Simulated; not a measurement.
# PaO2, PBE: a self-consistent calculation at fixed positions

Program: an electronic-structure code (development build), plane waves with its own PAW datasets. The cell is strained, with displaced atoms. It was generated, and needn't be a real material.

## Input

Lengths are in Å, energies in eV and positions fractional. Keys for the starting density, mixing and convergence are left out.

```yaml
crystal:
  lattice:
    - [0.013825, 2.761321, 2.738666]
    - [2.767941, -0.019489, 2.77198]
    - [2.737003, 2.763697, 0.011449]
  atoms:
    - { symbol: Pa, position: [0.958193, 0.991909, 0.014038] }
    - { symbol: O, position: [0.259439, 0.203284, 0.270308] }
    - { symbol: O, position: [0.771324, 0.765921, 0.759854] }
kpoints:
  mp_grid: { grid: [6, 6, 6], shift: [0.5, 0.0, 0.5] }
magnetization:
  spin_polarized: false
scf:
  occupations: { method: gaussian, width: 0.0234 }
  lower_state_search: "off"
hamiltonian:
  pseudopotentials: { kind: paw }
  xc: pbe
basis:
  ecutwfc: 420
```

## Result

- Free energy: -14788.0403 eV per cell, -4929.3468 eV per atom (its zero depends on the PAW datasets)
- Energy extrapolated to zero smearing: -14788.0398 eV per cell
- Valence electrons: 25
- k-points at the start of the run: 108
- Spin: not polarised

Electrons near each atom are the smooth valence density's integral over a sphere (radii in Å: Pa 1.40, O 0.95). The spheres may overlap, only waves up to 11 Å⁻¹ are summed, and the values aren't ionic charges.

| Atom | Electrons |
|---|---|
| Pa 1 | 9.85 |
| O 2 | 5.74 |
| O 3 | 5.76 |

Long-wave Fourier components of the smooth valence density, as the integral over the cell of the density times exp(-iG·r), in electrons:

| h k l | d, Å | Re | Im |
|---|---|---|---|
| 0 1 0 | 3.214 | 7.16 | 0.44 |
| 1 1 1 | 3.184 | 3.24 | 1.37 |
| 0 0 1 | 3.166 | 4.88 | -0.43 |
| 1 0 0 | 3.163 | 5.36 | 1.33 |
| 1 0 1 | 2.772 | -4.34 | 2.36 |
| 1 1 0 | 2.749 | -4.41 | 1.27 |
| 0 1 1 | 2.745 | -4.34 | -0.17 |
| 0 1 -1 | 1.960 | 7.23 | 1.32 |
| 1 2 1 | 1.959 | 6.96 | 0.42 |
| 1 -1 0 | 1.957 | 7.25 | -0.81 |
| 1 1 2 | 1.945 | 7.16 | -0.89 |
| 2 1 1 | 1.944 | 6.91 | -0.39 |
| 1 0 -1 | 1.927 | 7.13 | 0.48 |
| 1 -1 1 | 1.678 | -0.16 | 0.33 |

This state isn't known to be the ground state.
